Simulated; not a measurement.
# Ru2Sm4Sn4, r2SCAN: a self-consistent calculation at fixed positions

Program: an electronic-structure code (development build), plane waves with its own PAW datasets. The cell is a known structure type with other elements put in, at an estimated volume. It was generated, and needn't be a real material.

## Input

Lengths are in Å, energies in eV and positions fractional. Keys for the starting density, mixing and convergence are left out.

```yaml
crystal:
  lattice:
    - [0.0, 0.0, 4.502837]
    - [0.487535, -9.489849, -2.251418]
    - [5.729551, 0.0, 2.251418]
  atoms:
    - { symbol: Ru, position: [0.856, 0.63, 0.918] }
    - { symbol: Ru, position: [0.144, 0.37, 0.082] }
    - { symbol: Sm, position: [0.824, 0.323, 0.675] }
    - { symbol: Sm, position: [0.176, 0.677, 0.325] }
    - { symbol: Sn, position: [0.576, 0.425, 0.273] }
    - { symbol: Sn, position: [0.424, 0.575, 0.727] }
    - { symbol: Sm, position: [0.579, 0.889, 0.731] }
    - { symbol: Sm, position: [0.421, 0.111, 0.269] }
    - { symbol: Sn, position: [0.873, 0.875, 0.129] }
    - { symbol: Sn, position: [0.127, 0.125, 0.871] }
kpoints:
  mp_grid: { grid: [5, 2, 3], shift: [0.5, 0.5, 0.0] }
magnetization:
  spin_polarized: false
scf:
  occupations: { method: fermi_dirac, width: 0.1035 }
  lower_state_search: standard
hamiltonian:
  pseudopotentials: { kind: paw }
  xc: r2scan
basis:
  ecutwfc: 500
```

## Result

- Free energy: -68954.2069 eV per cell, -6895.4207 eV per atom (its zero depends on the PAW datasets)
- Energy extrapolated to zero smearing: -68953.8460 eV per cell
- Valence electrons: 152
- k-points at the start of the run: 15
- Spin: not polarised

Electrons near each atom are the smooth valence density's integral over a sphere (radii in Å: Ru 1.40, Sm 1.40, Sn 1.40). The spheres may overlap, only waves up to 11 Å⁻¹ are summed, and the values aren't ionic charges.

| Atom | Electrons |
|---|---|
| Ru 1 | 15.18 |
| Ru 2 | 15.18 |
| Sm 3 | 13.69 |
| Sm 4 | 13.69 |
| Sn 5 | 12.57 |
| Sn 6 | 12.57 |
| Sm 7 | 13.70 |
| Sm 8 | 13.70 |
| Sn 9 | 12.54 |
| Sn 10 | 12.54 |

Long-wave Fourier components of the smooth valence density, as its integral over the cell times exp(-iG·r), in electrons:

| h k l | d, Å | Re | Im |
|---|---|---|---|
| 0 1 0 | 9.490 | -16.0 | 0.00 |
| 0 0 1 | 5.722 | 22.2 | 0.00 |
| 0 1 1 | 5.015 | -3.27 | 0.00 |
| 0 1 -1 | 4.793 | 4.90 | 0.00 |
| 0 2 0 | 4.745 | 0.69 | 0.00 |
| 1 0 1 | 4.108 | 5.71 | 0.00 |
| 1 -1 0 | 4.108 | 5.71 | 0.00 |
| 1 0 0 | 4.075 | 1.65 | 0.00 |
| 1 -1 1 | 4.075 | 1.65 | 0.00 |
| 0 2 1 | 3.748 | 8.30 | 0.00 |
| 0 2 -1 | 3.564 | -3.52 | 0.00 |
| 1 1 1 | 3.524 | 7.32 | 0.00 |
| 1 -2 0 | 3.524 | 7.32 | 0.00 |
| 1 1 0 | 3.464 | -11.2 | 0.00 |

This state isn't known to be the ground state.
